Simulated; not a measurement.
# Si4Cu4Er4, r2SCAN +U: a self-consistent calculation at fixed positions

Program: an electronic-structure code (development build), plane waves with its own PAW datasets. The cell is a known structure type with other elements put in, at an estimated volume. It was generated, and needn't be a real material.

## Input

Lengths are in Å, energies in eV and positions fractional. Keys for the starting density, mixing and convergence are left out.

```yaml
crystal:
  lattice:
    - [4.13680827, 0.0, 0.0]
    - [-4.13680928, 7.16516437, 0.0]
    - [0.0, 0.0, 7.74843326]
  atoms:
    - { symbol: Si, position: [0.3333, 0.33335, 0.75], spin: 0.0 }
    - { symbol: Si, position: [0.3333, 0.83335, 0.75], spin: 0.0 }
    - { symbol: Si, position: [0.6666, 0.16665, 0.25], spin: 0.0 }
    - { symbol: Si, position: [0.6666, 0.66665, 0.25], spin: 0.0 }
    - { symbol: Cu, position: [0.3333, 0.33335, 0.25], spin: 1.0 }
    - { symbol: Cu, position: [0.3333, 0.83335, 0.25], spin: 1.0 }
    - { symbol: Cu, position: [0.6666, 0.16665, 0.75], spin: 1.0 }
    - { symbol: Cu, position: [0.6666, 0.66665, 0.75], spin: 1.0 }
    - { symbol: Er, position: [0.0, 0.0, 0.0], spin: 3.0 }
    - { symbol: Er, position: [0.0, 0.5, 0.0], spin: 3.0 }
    - { symbol: Er, position: [0.0, 0.0, 0.5], spin: 3.0 }
    - { symbol: Er, position: [0.0, 0.5, 0.5], spin: 3.0 }
kpoints:
  mp_grid: { grid: [5, 3, 3], shift: [0.5, 0.5, 0.0] }
magnetization:
  spin_polarized: true
scf:
  occupations: { method: fermi_dirac }
hamiltonian:
  pseudopotentials: { kind: paw }
  xc: r2scan
  hubbard:
    projectors: all-electron-ortho-atomic
    sites:
      - { species: Cu, l: d, u_eff: 1.94 }
      - { species: Er, l: f, u_eff: 2.2 }
basis:
  ecutwfc: 500
```

## Result

- Free energy: -77486.6070 eV per cell, -6457.2172 eV per atom (its zero depends on the PAW datasets)
- Energy extrapolated to zero smearing: -77486.5428 eV per cell
- Valence electrons: 180
- k-points at the start of the run: 16
- Spin: collinear
- Total spin moment of the cell: about 12.3 μB

Electrons near each atom are the smooth valence density's integral over a sphere (radii in Å: Si 1.40, Cu 1.40, Er 1.40). The spheres may overlap, only waves up to 11 Å⁻¹ are summed, and the values aren't ionic charges. The spin moments are the program's own, from other spheres that don't overlap.

| Atom | Electrons | Spin moment, μB |
|---|---|---|
| Si 1 | 3.41 | -0.02 |
| Si 2 | 3.41 | -0.02 |
| Si 3 | 3.41 | -0.02 |
| Si 4 | 3.41 | -0.02 |
| Cu 5 | 18.81 | -0.01 |
| Cu 6 | 18.81 | -0.01 |
| Cu 7 | 18.81 | -0.01 |
| Cu 8 | 18.81 | -0.01 |
| Er 9 | 19.73 | 3.04 |
| Er 10 | 19.73 | 3.04 |
| Er 11 | 19.73 | 3.04 |
| Er 12 | 19.73 | 3.04 |

Long-wave Fourier components of the smooth valence density, as its integral over the cell times exp(-iG·r), in electrons:

| h k l | d, Å | Re | Im |
|---|---|---|---|
| 0 0 2 | 3.874 | -5.95 | 0.00 |
| 0 2 0 | 3.583 | 28.8 | 0.00 |
| 1 0 0 | 3.583 | 28.8 | -0.01 |
| 1 -2 0 | 3.583 | 28.8 | -0.01 |
| 0 2 1 | 3.252 | 47.6 | 0.00 |
| 0 2 -1 | 3.252 | -47.6 | 0.00 |
| 1 0 1 | 3.252 | -47.6 | -0.01 |
| 1 0 -1 | 3.252 | 47.6 | 0.01 |
| 1 -2 1 | 3.252 | 47.6 | 0.01 |
| 1 -2 -1 | 3.252 | -47.6 | -0.01 |
| 0 2 2 | 2.630 | 80.7 | 0.00 |
| 0 2 -2 | 2.630 | 80.7 | 0.00 |
| 1 0 2 | 2.630 | 80.7 | 0.01 |
| 1 0 -2 | 2.630 | 80.7 | 0.01 |

This state isn't known to be the ground state. An open f shell has many self-consistent states, and a run often ends in a higher one.
